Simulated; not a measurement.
# F6VCs2Tl, r2SCAN: a self-consistent calculation at fixed positions

Program: an electronic-structure code (development build), plane waves with its own PAW datasets. The cell is a crystal's, with a point defect. It was generated, and needn't be a real material.

## Input

Lengths are in Å, energies in eV and positions fractional. Keys for the starting density, mixing and convergence are left out.

```yaml
crystal:
  lattice:
    - [-0.004171, 4.630513, 4.618861]
    - [4.642599, -0.011016, 4.625706]
    - [4.643769, 4.638528, -0.012186]
  atoms:
    - { symbol: F, position: [0.987932, 0.99789, 0.008501] }
    - { symbol: F, position: [0.791518, 0.214925, 0.2001] }
    - { symbol: F, position: [0.217967, 0.777586, 0.218267] }
    - { symbol: F, position: [0.218764, 0.784936, 0.796881] }
    - { symbol: F, position: [0.779196, 0.218053, 0.795882] }
    - { symbol: V, position: [0.20981, 0.212172, 0.784936], spin: 2.0 }
    - { symbol: F, position: [0.790765, 0.786439, 0.217041] }
    - { symbol: Cs, position: [0.223925, 0.271992, 0.251556] }
    - { symbol: Cs, position: [0.767229, 0.744277, 0.7328] }
    - { symbol: Tl, position: [0.507776, 0.506796, 0.489099] }
kpoints:
  mp_grid: { grid: [4, 4, 4], shift: [0.0, 0.0, 0.0] }
magnetization:
  spin_polarized: true
scf:
  occupations: { method: gaussian, width: 0.0114 }
hamiltonian:
  pseudopotentials: { kind: paw }
  xc: r2scan
total_charge: -1
basis:
  ecutwfc: 500
```

## Result

- Free energy: -30596.5847 eV per cell, -3059.6585 eV per atom (its zero depends on the PAW datasets)
- Energy extrapolated to zero smearing: -30596.5847 eV per cell
- Valence electrons: 87
- k-points at the start of the run: 36
- Spin: collinear
- Total spin moment of the cell: about 3.0 μB

Electrons near each atom are the smooth valence density's integral over a sphere (radii in Å: F 0.96, V 1.40, Cs 1.40, Tl 1.40). The spheres may overlap, only waves up to 11 Å⁻¹ are summed, and the values aren't ionic charges. The spin moments are the program's own, from other spheres that don't overlap.

| Atom | Electrons | Spin moment, μB |
|---|---|---|
| F 1 | 6.61 | -0.55 |
| F 2 | 6.65 | -0.15 |
| F 3 | 6.68 | -0.01 |
| F 4 | 6.65 | -0.12 |
| F 5 | 6.68 | -0.02 |
| V 6 | 11.91 | 2.43 |
| F 7 | 6.65 | -0.05 |
| Cs 8 | 6.70 | 0.03 |
| Cs 9 | 6.70 | 0.03 |
| Tl 10 | 11.20 | -0.01 |

Long-wave Fourier components of the smooth valence density, as its integral over the cell times exp(-iG·r), in electrons:

| h k l | d, Å | Re | Im |
|---|---|---|---|
| 0 0 1 | 5.364 | 6.37 | 3.03 |
| 0 1 0 | 5.362 | 4.53 | -3.57 |
| 1 0 0 | 5.351 | 7.75 | -3.23 |
| 1 1 1 | 5.345 | 8.17 | -3.84 |
| 0 1 1 | 4.645 | 24.0 | -0.44 |
| 1 0 1 | 4.640 | 23.2 | -0.35 |
| 1 1 0 | 4.628 | 16.1 | -1.87 |
| 1 -1 0 | 3.284 | 13.5 | 1.19 |
| 0 1 -1 | 3.284 | 7.71 | -3.20 |
| 1 1 2 | 3.282 | 15.0 | 1.62 |
| 1 0 -1 | 3.281 | 8.44 | -0.60 |
| 1 2 1 | 3.277 | 8.76 | -1.62 |
| 2 1 1 | 3.270 | 8.17 | -1.44 |
| 0 1 2 | 2.801 | -2.38 | 1.27 |

This state isn't known to be the ground state.
